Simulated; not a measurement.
# P3Hg, PBE: a self-consistent calculation at fixed positions

Program: an electronic-structure code (development build), plane waves with its own PAW datasets. The cell is a known structure type with other elements put in, at an estimated volume. It was generated, and needn't be a real material.

## Input

Lengths are in Å, energies in eV and positions fractional. Keys for the starting density, mixing and convergence are left out.

```yaml
crystal:
  lattice:
    - [0.0, 3.577861, 3.577861]
    - [3.577861, 0.0, 3.577861]
    - [3.577861, 3.577861, 0.0]
  atoms:
    - { symbol: P, position: [0.25, 0.25, 0.25] }
    - { symbol: P, position: [0.75, 0.75, 0.75] }
    - { symbol: Hg, position: [0.0, 0.0, 0.0] }
    - { symbol: P, position: [0.5, 0.5, 0.5] }
kpoints:
  mp_grid: { grid: [4, 4, 4], shift: [0.0, 0.0, 0.0] }
magnetization:
  spin_polarized: false
scf:
  occupations: { method: fermi_dirac, width: 0.0673 }
  lower_state_search: "off"
hamiltonian:
  pseudopotentials: { kind: paw }
  xc: pbe
basis:
  ecutwfc: 420
```

## Result

- Free energy: -16076.1883 eV per cell, -4019.0471 eV per atom (its zero depends on the PAW datasets)
- Energy extrapolated to zero smearing: -16076.1655 eV per cell
- Valence electrons: 35
- k-points at the start of the run: 8
- Spin: not polarised

Electrons near each atom are the smooth valence density's integral over a sphere (radii in Å: P 1.39, Hg 1.40). The spheres may overlap, only waves up to 11 Å⁻¹ are summed, and the values aren't ionic charges.

| Atom | Electrons |
|---|---|
| P 1 | 3.87 |
| P 2 | 3.87 |
| Hg 3 | 18.42 |
| P 4 | 3.79 |

Long-wave Fourier components of the smooth valence density, as its integral over the cell times exp(-iG·r), in electrons:

| h k l | d, Å | Re | Im |
|---|---|---|---|
| 0 0 1 | 4.131 | 12.5 | 0.00 |
| 0 1 0 | 4.131 | 12.5 | 0.00 |
| 1 0 0 | 4.131 | 12.5 | 0.00 |
| 1 1 1 | 4.131 | 12.5 | 0.00 |
| 0 1 1 | 3.578 | 11.8 | 0.00 |
| 1 0 1 | 3.578 | 11.8 | 0.00 |
| 1 1 0 | 3.578 | 11.8 | 0.00 |
| 0 1 -1 | 2.530 | 13.6 | 0.00 |
| 1 0 -1 | 2.530 | 13.6 | 0.00 |
| 1 1 2 | 2.530 | 13.6 | 0.00 |
| 1 2 1 | 2.530 | 13.6 | 0.00 |
| 1 -1 0 | 2.530 | 13.6 | 0.00 |
| 2 1 1 | 2.530 | 13.6 | 0.00 |
| 0 1 2 | 2.158 | 8.27 | 0.00 |

This state isn't known to be the ground state.
